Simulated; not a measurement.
# Cl6Rb2KCr, PBE +U: a self-consistent calculation at fixed positions

Program: an electronic-structure code (development build), plane waves with its own PAW datasets. The cell is a known structure type with other elements put in, then strained and with its atoms displaced. It was generated, and needn't be a real material.

## Input

Lengths are in Å, energies in eV and positions fractional. Keys for the starting density, mixing and convergence are left out.

```yaml
crystal:
  lattice:
    - [0.035092, 5.048748, 4.995592]
    - [5.25422, -0.049841, 5.080524]
    - [5.165394, 5.044854, 0.038986]
  atoms:
    - { symbol: Cl, position: [0.748905, 0.198056, 0.239093] }
    - { symbol: Cl, position: [0.177341, 0.783982, 0.236985] }
    - { symbol: Cl, position: [0.234666, 0.774874, 0.743232] }
    - { symbol: Cl, position: [0.809472, 0.209922, 0.773777] }
    - { symbol: Cl, position: [0.245158, 0.209298, 0.792899] }
    - { symbol: Cl, position: [0.782068, 0.777399, 0.215487] }
    - { symbol: Rb, position: [0.24247, 0.259454, 0.249107] }
    - { symbol: Rb, position: [0.752124, 0.715672, 0.758301] }
    - { symbol: K, position: [0.457941, 0.509386, 0.514516] }
    - { symbol: Cr, position: [0.963313, 0.980376, 0.006499] }
kpoints:
  mp_grid: { grid: [3, 3, 3], shift: [0.0, 0.5, 0.0] }
magnetization:
  spin_polarized: true
scf:
  occupations: { method: fermi_dirac }
hamiltonian:
  pseudopotentials: { kind: paw }
  xc: pbe
  hubbard:
    projectors: all-electron-ortho-atomic
    sites:
      - { species: Cr, l: d, u_eff: 1.87 }
      - { species: Cl, l: p, u_eff: 0.0 }
    v: [{ species: [Cr, Cl], l: [d, p], v: 0.67, r_cut: 2.321 }]
basis:
  ecutwfc: 420
```

## Result

- Free energy: -17940.3245 eV per cell, -1794.0325 eV per atom (its zero depends on the PAW datasets)
- Energy extrapolated to zero smearing: -17940.3245 eV per cell
- Valence electrons: 83
- k-points at the start of the run: 14
- Spin: collinear
- Total spin moment of the cell: about 3.0 μB

Electrons near each atom are the smooth valence density's integral over a sphere (radii in Å: Cl 1.28, Rb 1.40, K 1.40, Cr 1.40). The spheres may overlap, only waves up to 11 Å⁻¹ are summed, and the values aren't ionic charges. The spin moments are the program's own, from other spheres that don't overlap.

| Atom | Electrons | Spin moment, μB |
|---|---|---|
| Cl 1 | 6.27 | -0.02 |
| Cl 2 | 6.31 | 0.00 |
| Cl 3 | 6.28 | -0.01 |
| Cl 4 | 6.45 | 0.04 |
| Cl 5 | 6.27 | -0.01 |
| Cl 6 | 6.53 | 0.05 |
| Rb 7 | 7.44 | 0.00 |
| Rb 8 | 7.43 | 0.00 |
| K 9 | 7.99 | 0.00 |
| Cr 10 | 14.32 | 2.20 |

Long-wave Fourier components of the smooth valence density, as its integral over the cell times exp(-iG·r), in electrons:

| h k l | d, Å | Re | Im |
|---|---|---|---|
| 0 1 0 | 5.966 | 11.0 | 2.12 |
| 1 1 1 | 5.889 | 12.3 | 3.32 |
| 1 0 0 | 5.835 | 11.8 | 0.79 |
| 0 0 1 | 5.831 | 9.61 | 0.12 |
| 0 1 1 | 5.191 | 17.3 | -2.35 |
| 1 0 1 | 5.071 | 18.0 | 3.40 |
| 1 1 0 | 5.017 | 16.2 | 6.93 |
| 1 2 1 | 3.652 | 17.8 | 4.70 |
| 1 -1 0 | 3.646 | 19.1 | 1.40 |
| 1 1 2 | 3.609 | 18.1 | 0.50 |
| 0 1 -1 | 3.583 | 18.3 | 2.15 |
| 1 0 -1 | 3.565 | 16.8 | 6.39 |
| 2 1 1 | 3.551 | 17.4 | 11.3 |
| 0 2 1 | 3.147 | 6.82 | 2.63 |

This state isn't known to be the ground state.
